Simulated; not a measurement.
# LaPt3V, r2SCAN: a self-consistent calculation at fixed positions

Program: an electronic-structure code (development build), plane waves with its own PAW datasets. The cell is a known structure type with other elements put in, at an estimated volume. It was generated, and needn't be a real material.

## Input

Lengths are in Å, energies in eV and positions fractional. Keys for the starting density, mixing and convergence are left out.

```yaml
crystal:
  lattice:
    - [4.391064, 0.0, 0.0]
    - [0.0, 4.391064, 0.0]
    - [0.0, 0.0, 4.391064]
  atoms:
    - { symbol: La, position: [0.0, 0.0, 0.0] }
    - { symbol: Pt, position: [0.5, 0.5, 0.0] }
    - { symbol: Pt, position: [0.0, 0.5, 0.5] }
    - { symbol: Pt, position: [0.5, 0.0, 0.5] }
    - { symbol: V, position: [0.5, 0.5, 0.5] }
kpoints:
  mp_grid: { grid: [4, 4, 4], shift: [0.0, 0.0, 0.0] }
magnetization:
  spin_polarized: false
scf:
  occupations: { method: gaussian, width: 0.0215 }
  lower_state_search: "off"
hamiltonian:
  pseudopotentials: { kind: paw }
  xc: r2scan
basis:
  ecutwfc: 500
```

## Result

- Free energy: -46791.8998 eV per cell, -9358.3800 eV per atom (its zero depends on the PAW datasets)
- Energy extrapolated to zero smearing: -46791.8993 eV per cell
- Valence electrons: 78
- k-points at the start of the run: 10
- Spin: not polarised

Electrons near each atom are the smooth valence density's integral over a sphere (radii in Å: La 1.40, Pt 1.40, V 1.40). The spheres may overlap, only waves up to 11 Å⁻¹ are summed, and the values aren't ionic charges.

| Atom | Electrons |
|---|---|
| La 1 | 8.27 |
| Pt 2 | 17.50 |
| Pt 3 | 17.50 |
| Pt 4 | 17.50 |
| V 5 | 14.54 |

Long-wave Fourier components of the smooth valence density, as its integral over the cell times exp(-iG·r), in electrons:

| h k l | d, Å | Re | Im |
|---|---|---|---|
| 0 0 1 | 4.391 | -17.9 | 0.00 |
| 0 1 0 | 4.391 | -17.9 | 0.00 |
| 1 0 0 | 4.391 | -17.9 | 0.00 |
| 0 1 1 | 3.105 | 1.53 | 0.00 |
| 0 1 -1 | 3.105 | 1.53 | 0.00 |
| 1 0 1 | 3.105 | 1.53 | 0.00 |
| 1 0 -1 | 3.105 | 1.53 | 0.00 |
| 1 1 0 | 3.105 | 1.53 | 0.00 |
| 1 -1 0 | 3.105 | 1.53 | 0.00 |
| 1 1 1 | 2.535 | 22.8 | 0.00 |
| 1 1 -1 | 2.535 | 22.8 | 0.00 |
| 1 -1 1 | 2.535 | 22.8 | 0.00 |
| 1 -1 -1 | 2.535 | 22.8 | 0.00 |
| 0 0 2 | 2.196 | 30.7 | 0.00 |

This state isn't known to be the ground state.
